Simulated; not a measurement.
# Eu6As6, a composed functional: a self-consistent calculation at fixed positions

Program: an electronic-structure code (development build), plane waves with its own PAW datasets. The cell is a slab in vacuum. It was generated, and needn't be a real material.

## Input

Lengths are in Å, energies in eV and positions fractional. Keys for the starting density, mixing and convergence are left out.

```yaml
crystal:
  lattice:
    - [6.185206, 0.0, 0.0]
    - [-0.524864, 8.000403, 0.0]
    - [0.0, 0.0, 20.912565]
  atoms:
    - { symbol: Eu, position: [0.503706, 0.060272, 0.263902] }
    - { symbol: Eu, position: [0.499152, 0.535773, 0.155895] }
    - { symbol: Eu, position: [0.5388, 0.067017, 0.05065] }
    - { symbol: As, position: [0.308999, 0.222918, 0.168522] }
    - { symbol: As, position: [0.702299, 0.226009, 0.159349] }
    - { symbol: Eu, position: [0.002632, 0.412868, 0.062635] }
    - { symbol: Eu, position: [0.964877, 0.85033, 0.159719] }
    - { symbol: Eu, position: [0.006353, 0.397387, 0.293358] }
    - { symbol: As, position: [0.196718, 0.723178, 0.275019] }
    - { symbol: As, position: [0.778249, 0.719633, 0.266265] }
    - { symbol: As, position: [0.195412, 0.737462, 0.0546] }
    - { symbol: As, position: [0.821413, 0.76251, 0.056177] }
kpoints:
  mp_grid: { grid: [3, 3, 1], shift: [0.0, 0.5, 0.0] }
magnetization:
  spin_polarized: false
scf:
  occupations: { method: fermi_dirac }
  lower_state_search: standard
hamiltonian:
  pseudopotentials: { kind: paw }
  xc: { exchange: r2scan, correlation: pbe }
basis:
  ecutwfc: 500
```

## Result

- Free energy: -81820.6313 eV per cell, -6818.3859 eV per atom (its zero depends on the PAW datasets)
- Energy extrapolated to zero smearing: -81820.2308 eV per cell
- Valence electrons: 192
- k-points at the start of the run: 5
- Spin: not polarised

Electrons near each atom are the smooth valence density's integral over a sphere (radii in Å: Eu 1.40, As 1.40). The spheres may overlap, only waves up to 11 Å⁻¹ are summed, and the values aren't ionic charges.

| Atom | Electrons |
|---|---|
| Eu 1 | 14.73 |
| Eu 2 | 14.71 |
| Eu 3 | 14.70 |
| As 4 | 14.29 |
| As 5 | 14.33 |
| Eu 6 | 14.71 |
| Eu 7 | 14.92 |
| Eu 8 | 14.67 |
| As 9 | 14.04 |
| As 10 | 14.10 |
| As 11 | 14.24 |
| As 12 | 14.40 |

Long-wave Fourier components of the smooth valence density, as its integral over the cell times exp(-iG·r), in electrons:

| h k l | d, Å | Re | Im |
|---|---|---|---|
| 0 0 1 | 20.913 | 83.1 | -138 |
| 0 0 2 | 10.456 | -37.5 | -75.8 |
| 0 1 0 | 8.000 | -3.65 | 15.4 |
| 0 1 1 | 7.472 | 9.80 | 10.9 |
| 0 1 -1 | 7.472 | -4.62 | 2.69 |
| 0 0 3 | 6.971 | -3.74 | -6.06 |
| 0 1 2 | 6.354 | -0.39 | 1.66 |
| 0 1 -2 | 6.354 | 6.19 | 6.75 |
| 1 0 0 | 6.172 | 8.36 | 6.43 |
| 1 0 1 | 5.920 | 5.14 | 2.51 |
| 1 0 -1 | 5.920 | -2.44 | 8.86 |
| 1 0 2 | 5.315 | 12.4 | 7.36 |
| 1 0 -2 | 5.315 | -0.95 | -5.08 |
| 0 1 3 | 5.256 | -4.04 | 24.2 |

This state isn't known to be the ground state.
